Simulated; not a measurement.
# Hg4F8C, PBE: a self-consistent calculation at fixed positions

Program: an electronic-structure code (development build), plane waves with its own PAW datasets. The cell is a crystal's, with a point defect. It was generated, and needn't be a real material.

## Input

Lengths are in Å, energies in eV and positions fractional. Keys for the starting density, mixing and convergence are left out.

```yaml
crystal:
  lattice:
    - [-5.591409, -0.101303, -0.198295]
    - [0.198295, 0.071909, 5.511412]
    - [2.996155, 5.737179, 2.926763]
  atoms:
    - { symbol: Hg, position: [0.99879, 0.003815, 0.016191] }
    - { symbol: Hg, position: [0.490481, 0.50901, 0.013392] }
    - { symbol: Hg, position: [0.752248, 0.764792, 0.484971] }
    - { symbol: Hg, position: [0.242446, 0.2359, 0.488077] }
    - { symbol: F, position: [0.878273, 0.139822, 0.233032] }
    - { symbol: F, position: [0.407433, 0.595078, 0.278802] }
    - { symbol: F, position: [0.639833, 0.862074, 0.75251] }
    - { symbol: F, position: [0.150493, 0.371495, 0.769397] }
    - { symbol: F, position: [0.616105, 0.358294, 0.749949] }
    - { symbol: F, position: [0.136178, 0.843529, 0.762114] }
    - { symbol: F, position: [0.859811, 0.636572, 0.251024] }
    - { symbol: F, position: [0.382266, 0.140472, 0.262866] }
    - { symbol: C, position: [0.490869, 0.008244, 0.946204] }
kpoints:
  mp_grid: { grid: [4, 4, 3], shift: [0.0, 0.5, 0.0] }
magnetization:
  spin_polarized: false
scf:
  occupations: { method: fermi_dirac }
  lower_state_search: "off"
hamiltonian:
  pseudopotentials: { kind: paw }
  xc: pbe
basis:
  ecutwfc: 420
```

## Result

- Free energy: -61957.5234 eV per cell, -4765.9633 eV per atom (its zero depends on the PAW datasets)
- Energy extrapolated to zero smearing: -61957.4496 eV per cell
- Valence electrons: 140
- k-points at the start of the run: 24
- Spin: not polarised

Electrons near each atom are the smooth valence density's integral over a sphere (radii in Å: Hg 1.40, F 0.96, C 1.06). The spheres may overlap, only waves up to 11 Å⁻¹ are summed, and the values aren't ionic charges.

| Atom | Electrons |
|---|---|
| Hg 1 | 18.34 |
| Hg 2 | 18.44 |
| Hg 3 | 18.35 |
| Hg 4 | 18.38 |
| F 5 | 6.67 |
| F 6 | 6.67 |
| F 7 | 6.62 |
| F 8 | 6.63 |
| F 9 | 6.62 |
| F 10 | 6.65 |
| F 11 | 6.66 |
| F 12 | 6.67 |
| C 13 | 2.98 |

Long-wave Fourier components of the smooth valence density, as its integral over the cell times exp(-iG·r), in electrons:

| h k l | d, Å | Re | Im |
|---|---|---|---|
| 0 0 1 | 5.647 | 3.38 | -4.88 |
| 1 0 -1 | 5.072 | -4.09 | 0.51 |
| 0 1 1 | 4.992 | -0.82 | 0.56 |
| 1 0 0 | 4.934 | -4.38 | -0.29 |
| 0 1 0 | 4.899 | 3.96 | -0.43 |
| 1 -1 -1 | 4.062 | -2.96 | 11.1 |
| 1 1 0 | 3.785 | -2.51 | 1.92 |
| 1 -1 -2 | 3.367 | 48.3 | 3.98 |
| 1 -1 0 | 3.233 | 53.6 | 1.90 |
| 1 0 -2 | 3.172 | -2.60 | 1.77 |
| 1 1 -1 | 3.154 | 51.6 | 1.15 |
| 0 1 2 | 3.142 | 3.88 | 0.00 |
| 1 1 1 | 3.134 | 46.5 | -0.73 |
| 0 1 -1 | 3.072 | 1.95 | -1.12 |

This state isn't known to be the ground state.
